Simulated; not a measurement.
# Ga4Bi4In4, r2SCAN: a self-consistent calculation at fixed positions

Program: an electronic-structure code (development build), plane waves with its own PAW datasets. The cell is a known structure type with other elements put in, then strained and with its atoms displaced. It was generated, and needn't be a real material.

## Input

Lengths are in Å, energies in eV and positions fractional. Keys for the starting density, mixing and convergence are left out.

```yaml
crystal:
  lattice:
    - [4.522892, 0.023892, 0.071979]
    - [-2.240755, 3.906745, 0.021651]
    - [0.295126, 0.272895, 18.618644]
  atoms:
    - { symbol: Ga, position: [0.311705, 0.648912, 0.15566] }
    - { symbol: Ga, position: [0.646737, 0.294088, 0.663183] }
    - { symbol: Ga, position: [0.335317, 0.651322, 0.341191] }
    - { symbol: Ga, position: [0.648483, 0.300849, 0.84056] }
    - { symbol: Bi, position: [0.993393, 0.956805, 0.994735] }
    - { symbol: Bi, position: [0.992114, 0.971282, 0.498355] }
    - { symbol: In, position: [0.315514, 0.664245, 0.624893] }
    - { symbol: In, position: [0.668245, 0.37919, 0.113604] }
    - { symbol: In, position: [0.284803, 0.658669, 0.88453] }
    - { symbol: In, position: [0.663957, 0.346842, 0.391747] }
    - { symbol: Bi, position: [0.012007, 0.005913, 0.250517] }
    - { symbol: Bi, position: [0.988889, 0.005125, 0.747121] }
kpoints:
  mp_grid: { grid: [5, 5, 1], shift: [0.0, 0.0, 0.0] }
magnetization:
  spin_polarized: false
scf:
  occupations: { method: fermi_dirac }
  lower_state_search: "off"
hamiltonian:
  pseudopotentials: { kind: paw }
  xc: r2scan
basis:
  ecutwfc: 500
```

## Result

- Free energy: -87250.3283 eV per cell, -7270.8607 eV per atom (its zero depends on the PAW datasets)
- Energy extrapolated to zero smearing: -87250.2164 eV per cell
- Valence electrons: 164
- k-points at the start of the run: 13
- Spin: not polarised

Electrons near each atom are the smooth valence density's integral over a sphere (radii in Å: Ga 1.40, Bi 1.40, In 1.40). The spheres may overlap, only waves up to 11 Å⁻¹ are summed, and the values aren't ionic charges.

| Atom | Electrons |
|---|---|
| Ga 1 | 11.93 |
| Ga 2 | 11.99 |
| Ga 3 | 11.89 |
| Ga 4 | 11.92 |
| Bi 5 | 12.73 |
| Bi 6 | 12.71 |
| In 7 | 11.46 |
| In 8 | 11.47 |
| In 9 | 11.47 |
| In 10 | 11.42 |
| Bi 11 | 12.79 |
| Bi 12 | 12.81 |

Long-wave Fourier components of the smooth valence density, as its integral over the cell times exp(-iG·r), in electrons:

| h k l | d, Å | Re | Im |
|---|---|---|---|
| 0 0 1 | 18.606 | 0.39 | 1.79 |
| 0 0 2 | 9.303 | -14.9 | 0.63 |
| 0 0 3 | 6.202 | 1.49 | -3.15 |
| 0 0 4 | 4.651 | -22.6 | 6.26 |
| 1 0 0 | 3.933 | 3.61 | -2.55 |
| 0 1 0 | 3.917 | -0.24 | 2.51 |
| 1 -1 0 | 3.899 | 0.20 | -4.66 |
| 1 0 1 | 3.881 | -6.98 | -1.86 |
| 0 1 1 | 3.856 | 8.74 | 8.27 |
| 1 -1 1 | 3.826 | 6.42 | -8.34 |
| 1 0 -1 | 3.815 | 10.5 | -0.62 |
| 0 1 -1 | 3.811 | -13.1 | -4.03 |
| 1 -1 -1 | 3.807 | -8.26 | 4.29 |
| 0 0 5 | 3.721 | -4.26 | -2.67 |

This state isn't known to be the ground state.
